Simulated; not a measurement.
# Bi4Pd4Sn4Au, r2SCAN: a self-consistent calculation at fixed positions

Program: an electronic-structure code (development build), plane waves with its own PAW datasets. The cell is a crystal's, with a point defect. It was generated, and needn't be a real material.

## Input

Lengths are in Å, energies in eV and positions fractional. Keys for the starting density, mixing and convergence are left out.

```yaml
crystal:
  lattice:
    - [7.881117, 0.018371, 0.016973]
    - [0.011502, 4.891554, 0.071619]
    - [0.018117, 0.122104, 8.568791]
  atoms:
    - { symbol: Bi, position: [0.004489, 0.244892, 0.700447] }
    - { symbol: Bi, position: [0.505872, 0.749404, 0.200796] }
    - { symbol: Bi, position: [0.503259, 0.252206, 0.807657] }
    - { symbol: Bi, position: [0.001653, 0.769379, 0.298007] }
    - { symbol: Pd, position: [0.195282, 0.254079, 0.090345] }
    - { symbol: Pd, position: [0.305524, 0.759553, 0.59531] }
    - { symbol: Pd, position: [0.70139, 0.249057, 0.415378] }
    - { symbol: Pd, position: [0.80055, 0.746431, 0.910445] }
    - { symbol: Sn, position: [0.306325, 0.255433, 0.407422] }
    - { symbol: Sn, position: [0.198656, 0.755057, 0.901107] }
    - { symbol: Sn, position: [0.799442, 0.251798, 0.090574] }
    - { symbol: Sn, position: [0.700027, 0.740013, 0.589659] }
    - { symbol: Au, position: [0.545704, 0.735335, 0.801548] }
kpoints:
  mp_grid: { grid: [3, 4, 2], shift: [0.5, 0.5, 0.0] }
magnetization:
  spin_polarized: false
scf:
  occupations: { method: fermi_dirac, width: 0.1259 }
  lower_state_search: "off"
hamiltonian:
  pseudopotentials: { kind: paw }
  xc: r2scan
basis:
  ecutwfc: 500
```

## Result

- Free energy: -114899.4554 eV per cell, -8838.4196 eV per atom (its zero depends on the PAW datasets)
- Energy extrapolated to zero smearing: -114899.2775 eV per cell
- Valence electrons: 207
- k-points at the start of the run: 12
- Spin: not polarised

Electrons near each atom are the smooth valence density's integral over a sphere (radii in Å: Bi 1.40, Pd 1.40, Sn 1.40, Au 1.40). The spheres may overlap, only waves up to 11 Å⁻¹ are summed, and the values aren't ionic charges.

| Atom | Electrons |
|---|---|
| Bi 1 | 12.66 |
| Bi 2 | 12.65 |
| Bi 3 | 13.03 |
| Bi 4 | 12.64 |
| Pd 5 | 17.10 |
| Pd 6 | 17.25 |
| Pd 7 | 17.12 |
| Pd 8 | 17.54 |
| Sn 9 | 12.10 |
| Sn 10 | 12.17 |
| Sn 11 | 12.12 |
| Sn 12 | 12.62 |
| Au 13 | 18.90 |

Long-wave Fourier components of the smooth valence density, as its integral over the cell times exp(-iG·r), in electrons:

| h k l | d, Å | Re | Im |
|---|---|---|---|
| 0 0 1 | 8.566 | 6.08 | 17.8 |
| 1 0 0 | 7.881 | -17.1 | 5.79 |
| 1 0 1 | 5.812 | 5.87 | -13.8 |
| 1 0 -1 | 5.788 | 12.9 | 16.5 |
| 0 1 0 | 4.890 | -0.46 | 15.4 |
| 0 1 1 | 4.301 | -29.0 | 2.72 |
| 0 0 2 | 4.283 | -4.80 | 9.24 |
| 0 1 -1 | 4.195 | 26.2 | 6.08 |
| 1 1 0 | 4.164 | -1.43 | -16.2 |
| 1 -1 0 | 4.147 | 7.23 | 12.6 |
| 2 0 0 | 3.941 | -23.7 | -8.81 |
| 1 1 1 | 3.785 | 0.08 | -5.54 |
| 1 0 2 | 3.770 | -5.81 | -8.83 |
| 1 -1 -1 | 3.765 | 25.0 | 1.36 |

This state isn't known to be the ground state.
